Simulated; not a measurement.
# Yb2Br2O4H4, PBE: a self-consistent calculation at fixed positions

Program: an electronic-structure code (development build), plane waves with its own PAW datasets. The cell is a known structure type with other elements put in, then strained and with its atoms displaced. It was generated, and needn't be a real material.

## Input

Lengths are in Å, energies in eV and positions fractional. Keys for the starting density, mixing and convergence are left out.

```yaml
crystal:
  lattice:
    - [6.302658, -0.030072, 0.130294]
    - [-0.017176, 3.579306, -0.070749]
    - [-1.639589, -0.118087, 6.619229]
  atoms:
    - { symbol: Yb, position: [0.270191, 0.214976, 0.10259] }
    - { symbol: Yb, position: [0.717411, 0.754616, 0.911591] }
    - { symbol: Br, position: [0.246819, 0.74974, 0.447256] }
    - { symbol: Br, position: [0.773253, 0.269131, 0.56906] }
    - { symbol: O, position: [0.078785, 0.730719, 0.886968] }
    - { symbol: O, position: [0.898933, 0.230657, 0.098998] }
    - { symbol: H, position: [0.14551, 0.725363, 0.787749] }
    - { symbol: H, position: [0.862436, 0.228732, 0.247084] }
    - { symbol: O, position: [0.535489, 0.79314, 0.170851] }
    - { symbol: O, position: [0.441438, 0.20789, 0.834795] }
    - { symbol: H, position: [0.634927, 0.763027, 0.300137] }
    - { symbol: H, position: [0.350925, 0.225463, 0.687956] }
kpoints:
  mp_grid: { grid: [3, 5, 3], shift: [0.0, 0.0, 0.0] }
magnetization:
  spin_polarized: false
scf:
  occupations: { method: fermi_dirac }
  lower_state_search: "off"
hamiltonian:
  pseudopotentials: { kind: paw }
  xc: pbe
basis:
  ecutwfc: 420
```

## Result

- Free energy: -35499.1970 eV per cell, -2958.2664 eV per atom (its zero depends on the PAW datasets)
- Energy extrapolated to zero smearing: -35498.9067 eV per cell
- Valence electrons: 90
- k-points at the start of the run: 23
- Spin: not polarised

Electrons near each atom are the smooth valence density's integral over a sphere (radii in Å: Yb 1.40, Br 1.40, O 0.95, H 0.66). The spheres may overlap, only waves up to 11 Å⁻¹ are summed, and the values aren't ionic charges.

| Atom | Electrons |
|---|---|
| Yb 1 | 21.97 |
| Yb 2 | 21.98 |
| Br 3 | 6.10 |
| Br 4 | 6.07 |
| O 5 | 5.95 |
| O 6 | 5.79 |
| H 7 | 1.35 |
| H 8 | 0.80 |
| O 9 | 5.87 |
| O 10 | 5.79 |
| H 11 | 1.04 |
| H 12 | 0.88 |

Long-wave Fourier components of the smooth valence density, as its integral over the cell times exp(-iG·r), in electrons:

| h k l | d, Å | Re | Im |
|---|---|---|---|
| 0 0 1 | 6.648 | 39.1 | -0.76 |
| 1 0 0 | 6.148 | -7.32 | -0.54 |
| 1 0 -1 | 5.111 | 14.1 | 0.65 |
| 1 0 1 | 4.087 | -19.8 | 1.62 |
| 0 1 0 | 3.577 | 6.74 | 0.48 |
| 0 0 2 | 3.324 | 12.8 | -1.03 |
| 1 0 -2 | 3.238 | 24.3 | 3.66 |
| 0 1 -1 | 3.202 | 19.3 | 3.81 |
| 1 -1 0 | 3.117 | 21.0 | -1.41 |
| 0 1 1 | 3.101 | -9.41 | -2.16 |
| 2 0 0 | 3.074 | -26.0 | -0.14 |
| 1 1 0 | 3.068 | -27.0 | -4.51 |
| 2 0 -1 | 3.059 | -19.8 | -3.26 |
| 1 1 -1 | 2.951 | -18.3 | -2.69 |

This state isn't known to be the ground state.
